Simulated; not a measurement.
# S4Gd2Li2, PBE +U: a self-consistent calculation at fixed positions

Program: an electronic-structure code (development build), plane waves with its own PAW datasets. The cell is a known structure type with other elements put in, at an estimated volume. It was generated, and needn't be a real material.

## Input

Lengths are in Å, energies in eV and positions fractional. Keys for the starting density, mixing and convergence are left out.

```yaml
crystal:
  lattice:
    - [3.8709325, 0.0, 0.0]
    - [-3.8709325, 6.70465292, 0.0]
    - [-1.93546625, 1.11744215, 6.60005979]
  atoms:
    - { symbol: S, position: [0.26, 0.37, 0.78] }
    - { symbol: S, position: [0.26, 0.87, 0.78] }
    - { symbol: S, position: [0.74, 0.13, 0.22] }
    - { symbol: S, position: [0.74, 0.63, 0.22] }
    - { symbol: Gd, position: [0.0, 0.0, 0.0], spin: 7.0 }
    - { symbol: Gd, position: [0.0, 0.5, 0.0], spin: -7.0 }
    - { symbol: Li, position: [0.5, 0.25, 0.5] }
    - { symbol: Li, position: [0.5, 0.75, 0.5] }
kpoints:
  mp_grid: { grid: [5, 3, 3], shift: [0.5, 0.5, 0.0] }
magnetization:
  spin_polarized: true
scf:
  occupations: { method: fermi_dirac, width: 0.0105 }
hamiltonian:
  pseudopotentials: { kind: paw }
  xc: pbe
  hubbard:
    projectors: all-electron-ortho-atomic
    sites: [{ species: Gd, l: f, u_eff: 6.68 }]
basis:
  ecutwfc: 420
```

## Result

- Free energy: -22695.5955 eV per cell, -2836.9494 eV per atom (its zero depends on the PAW datasets)
- Energy extrapolated to zero smearing: -22695.5955 eV per cell
- Valence electrons: 66
- k-points at the start of the run: 23
- Spin: collinear
- Total spin moment of the cell: about 0.0 μB

Electrons near each atom are the smooth valence density's integral over a sphere (radii in Å: S 1.32, Gd 1.40, Li 1.40). The spheres may overlap, only waves up to 11 Å⁻¹ are summed, and the values aren't ionic charges. The spin moments are the program's own, from other spheres that don't overlap.

| Atom | Electrons | Spin moment, μB |
|---|---|---|
| S 1 | 5.46 | 0.01 |
| S 2 | 5.46 | -0.01 |
| S 3 | 5.46 | -0.01 |
| S 4 | 5.46 | 0.01 |
| Gd 5 | 15.81 | 6.96 |
| Gd 6 | 15.81 | -6.96 |
| Li 7 | 2.34 | 0.00 |
| Li 8 | 2.34 | 0.00 |

Long-wave Fourier components of the smooth valence density, as its integral over the cell times exp(-iG·r), in electrons:

| h k l | d, Å | Re | Im |
|---|---|---|---|
| 0 0 1 | 6.600 | 30.0 | 0.00 |
| 0 2 0 | 3.305 | 17.8 | 0.00 |
| 1 0 0 | 3.305 | 17.8 | 0.00 |
| 1 -2 -1 | 3.305 | 17.8 | 0.00 |
| 0 0 2 | 3.300 | 14.6 | 0.00 |
| 0 2 1 | 3.175 | 13.7 | 0.00 |
| 1 0 -1 | 3.175 | 13.7 | 0.00 |
| 1 -2 0 | 3.175 | 13.7 | 0.00 |
| 0 2 -1 | 2.776 | 31.8 | 0.00 |
| 1 0 1 | 2.776 | 31.8 | 0.00 |
| 1 -2 -2 | 2.776 | 31.8 | 0.00 |
| 0 2 2 | 2.559 | 12.0 | 0.00 |
| 1 0 -2 | 2.559 | 12.0 | 0.00 |
| 1 -2 1 | 2.559 | 12.0 | 0.00 |

This state isn't known to be the ground state.
